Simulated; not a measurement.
# Ti2C2, PBE: a self-consistent calculation at fixed positions

Program: an electronic-structure code (development build), plane waves with its own PAW datasets. The cell is strained, with displaced atoms. It was generated, and needn't be a real material.

## Input

Lengths are in Å, energies in eV and positions fractional. Keys for the starting density, mixing and convergence are left out.

```yaml
crystal:
  lattice:
    - [-4.275715, 2.217647, 2.182639]
    - [2.145858, -0.060786, 2.259426]
    - [2.088067, 2.121061, -0.002995]
  atoms:
    - { symbol: Ti, position: [0.255516, 0.770235, 0.744559] }
    - { symbol: Ti, position: [0.743794, 0.251821, 0.202982] }
    - { symbol: C, position: [0.998431, 0.990526, 0.00163] }
    - { symbol: C, position: [0.503924, 0.495945, 0.514223] }
kpoints:
  mp_grid: { grid: [4, 7, 7], shift: [0.0, 0.5, 0.5] }
magnetization:
  spin_polarized: false
scf:
  occupations: { method: cold, width: 0.0618 }
  lower_state_search: "off"
hamiltonian:
  pseudopotentials: { kind: paw }
  xc: pbe
basis:
  ecutwfc: 420
```

## Result

- Free energy: -5504.2668 eV per cell, -1376.0667 eV per atom (its zero depends on the PAW datasets)
- Energy extrapolated to zero smearing: -5504.2669 eV per cell
- Valence electrons: 32
- k-points at the start of the run: 99
- Spin: not polarised

Electrons near each atom are the smooth valence density's integral over a sphere (radii in Å: Ti 1.40, C 1.06). The spheres may overlap, only waves up to 11 Å⁻¹ are summed, and the values aren't ionic charges.

| Atom | Electrons |
|---|---|
| Ti 1 | 11.46 |
| Ti 2 | 11.55 |
| C 3 | 3.87 |
| C 4 | 3.94 |

Long-wave Fourier components of the smooth valence density, as its integral over the cell times exp(-iG·r), in electrons:

| h k l | d, Å | Re | Im |
|---|---|---|---|
| 1 0 0 | 5.024 | -0.72 | 0.12 |
| 0 1 0 | 2.716 | 0.77 | 0.01 |
| 0 0 1 | 2.592 | 1.66 | 0.44 |
| 1 -1 0 | 2.573 | -8.71 | -1.12 |
| 1 -1 -1 | 2.561 | -1.94 | 0.01 |
| 2 0 0 | 2.512 | -8.55 | -0.12 |
| 1 0 -1 | 2.481 | -8.29 | 2.17 |
| 0 1 1 | 2.477 | -8.22 | -1.19 |
| 1 1 0 | 2.240 | 14.2 | -0.61 |
| 1 0 1 | 2.159 | 13.1 | 1.52 |
| 2 -1 -1 | 2.126 | 13.0 | -0.94 |
| 2 -1 0 | 2.017 | 0.14 | 0.06 |
| 1 1 1 | 1.989 | 2.12 | 0.39 |
| 2 0 -1 | 1.979 | -0.55 | 0.06 |

This state isn't known to be the ground state.
